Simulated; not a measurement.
# Rh4NO7Zn2, r2SCAN: a self-consistent calculation at fixed positions

Program: an electronic-structure code (development build), plane waves with its own PAW datasets. The cell is a crystal's, with a point defect. It was generated, and needn't be a real material.

## Input

Lengths are in Å, energies in eV and positions fractional. Keys for the starting density, mixing and convergence are left out.

```yaml
crystal:
  lattice:
    - [-0.13484, 4.411641, 4.241318]
    - [4.440697, -0.089485, 4.195963]
    - [4.347298, 4.272887, 0.003914]
  atoms:
    - { symbol: Rh, position: [0.616124, 0.615903, 0.636228] }
    - { symbol: Rh, position: [0.122954, 0.641316, 0.616167] }
    - { symbol: Rh, position: [0.617947, 0.632347, 0.132823] }
    - { symbol: Rh, position: [0.636275, 0.125601, 0.630096] }
    - { symbol: "N", position: [0.384217, 0.384784, 0.369744] }
    - { symbol: O, position: [0.384794, 0.881548, 0.873062] }
    - { symbol: O, position: [0.37504, 0.377249, 0.870536] }
    - { symbol: O, position: [0.857504, 0.393145, 0.870187] }
    - { symbol: O, position: [0.860324, 0.382329, 0.381597] }
    - { symbol: O, position: [0.868303, 0.86793, 0.863536] }
    - { symbol: O, position: [0.378424, 0.852655, 0.389262] }
    - { symbol: O, position: [0.858523, 0.868695, 0.402446] }
    - { symbol: Zn, position: [0.996846, 0.992678, 0.010418] }
    - { symbol: Zn, position: [0.242528, 0.249771, 0.251298] }
kpoints:
  mp_grid: { grid: [4, 4, 4], shift: [0.5, 0.5, 0.5] }
magnetization:
  spin_polarized: false
scf:
  occupations: { method: cold, width: 0.2871 }
  lower_state_search: "off"
hamiltonian:
  pseudopotentials: { kind: paw }
  xc: r2scan
total_charge: 2
basis:
  ecutwfc: 500
```

## Result

- Free energy: -36690.9321 eV per cell, -2620.7809 eV per atom (its zero depends on the PAW datasets)
- Energy extrapolated to zero smearing: -36690.9445 eV per cell
- Valence electrons: 137
- k-points at the start of the run: 32
- Spin: not polarised

Electrons near each atom are the smooth valence density's integral over a sphere (radii in Å: Rh 1.40, N 1.02, O 0.95, Zn 1.40). The spheres may overlap, only waves up to 11 Å⁻¹ are summed, and the values aren't ionic charges.

| Atom | Electrons |
|---|---|
| Rh 1 | 16.13 |
| Rh 2 | 16.11 |
| Rh 3 | 16.15 |
| Rh 4 | 16.13 |
| N 5 | 4.62 |
| O 6 | 5.56 |
| O 7 | 5.61 |
| O 8 | 5.56 |
| O 9 | 5.59 |
| O 10 | 5.64 |
| O 11 | 5.62 |
| O 12 | 5.60 |
| Zn 13 | 11.51 |
| Zn 14 | 11.75 |

Long-wave Fourier components of the smooth valence density, as its integral over the cell times exp(-iG·r), in electrons:

| h k l | d, Å | Re | Im |
|---|---|---|---|
| 1 0 0 | 5.143 | -10.5 | 12.2 |
| 0 1 0 | 5.071 | -9.50 | 13.1 |
| 1 1 1 | 4.943 | -14.2 | -7.85 |
| 0 0 1 | 4.936 | -10.4 | 11.2 |
| 0 1 1 | 4.457 | 0.27 | -1.24 |
| 1 0 1 | 4.382 | -3.23 | -1.92 |
| 1 1 0 | 4.216 | 3.24 | -0.89 |
| 1 -1 0 | 3.208 | 16.4 | 0.15 |
| 1 0 -1 | 3.077 | 16.0 | 0.42 |
| 2 1 1 | 3.055 | 17.9 | -0.99 |
| 1 2 1 | 3.049 | 18.1 | -3.12 |
| 1 1 2 | 3.047 | 18.0 | -0.82 |
| 0 1 -1 | 3.022 | 15.7 | -1.47 |
| 1 -1 -1 | 2.718 | 20.3 | 20.6 |

This state isn't known to be the ground state.
